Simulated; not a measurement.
# CuCl2Ca2O2, r2SCAN: a self-consistent calculation at fixed positions

Program: an electronic-structure code (development build), plane waves with its own PAW datasets. The cell is strained, with displaced atoms. It was generated, and needn't be a real material.

## Input

Lengths are in Å, energies in eV and positions fractional. Keys for the starting density, mixing and convergence are left out.

```yaml
crystal:
  lattice:
    - [-0.037032, 3.743603, -0.043883]
    - [3.835222, -0.037032, 0.063322]
    - [1.776051, 1.938557, -7.602253]
  atoms:
    - { symbol: Cu, position: [0.492393, 0.509464, 0.000946] }
    - { symbol: Cl, position: [0.327359, 0.311721, 0.35995] }
    - { symbol: Cl, position: [0.702125, 0.700798, 0.644857] }
    - { symbol: Ca, position: [0.116585, 0.123979, 0.79001] }
    - { symbol: Ca, position: [0.885744, 0.884898, 0.212195] }
    - { symbol: O, position: [0.490303, 0.986187, 0.991611] }
    - { symbol: O, position: [0.978392, 0.494073, 0.001691] }
kpoints:
  mp_grid: { grid: [5, 5, 3], shift: [0.0, 0.0, 0.0] }
magnetization:
  spin_polarized: true
  magnetic_field: 78.6
scf:
  occupations: { method: tetrahedron }
hamiltonian:
  pseudopotentials: { kind: paw }
  xc: r2scan
basis:
  ecutwfc: 500
```

## Result

- Free energy: -13589.5680 eV per cell, -1941.3669 eV per atom (its zero depends on the PAW datasets)
- Valence electrons: 65
- k-points at the start of the run: 38
- Spin: collinear
- Total spin moment of the cell: about 0.1 μB

Electrons near each atom are the smooth valence density's integral over a sphere (radii in Å: Cu 1.40, Cl 1.28, Ca 1.40, O 0.95). The spheres may overlap, only waves up to 11 Å⁻¹ are summed, and the values aren't ionic charges. The spin moments are the program's own, from other spheres that don't overlap.

| Atom | Electrons | Spin moment, μB |
|---|---|---|
| Cu 1 | 19.64 | 0.10 |
| Cl 2 | 6.29 | 0.00 |
| Cl 3 | 6.30 | 0.00 |
| Ca 4 | 8.51 | 0.00 |
| Ca 5 | 8.46 | 0.00 |
| O 6 | 5.76 | 0.02 |
| O 7 | 5.77 | 0.02 |

Long-wave Fourier components of the smooth valence density, as the integral over the cell of the density times exp(-iG·r), in electrons:

| h k l | d, Å | Re | Im |
|---|---|---|---|
| 0 0 1 | 7.607 | 26.1 | 0.24 |
| 0 0 2 | 3.804 | 12.4 | 0.46 |
| 0 1 0 | 3.746 | -9.22 | 1.03 |
| 0 1 1 | 3.689 | -9.43 | 1.47 |
| 1 0 1 | 3.653 | -9.17 | -0.29 |
| 1 0 0 | 3.615 | -9.31 | -0.12 |
| 0 1 -1 | 3.107 | -13.1 | 0.63 |
| 1 0 2 | 3.044 | -11.3 | -1.56 |
| 0 1 2 | 3.011 | -11.1 | 1.51 |
| 1 0 -1 | 2.979 | -12.8 | -0.70 |
| 1 -1 0 | 2.704 | 21.5 | 1.06 |
| 1 1 1 | 2.653 | 21.1 | -3.01 |
| 1 -1 1 | 2.579 | 3.81 | 1.18 |
| 0 0 3 | 2.536 | 19.4 | 0.17 |

This state isn't known to be the ground state.
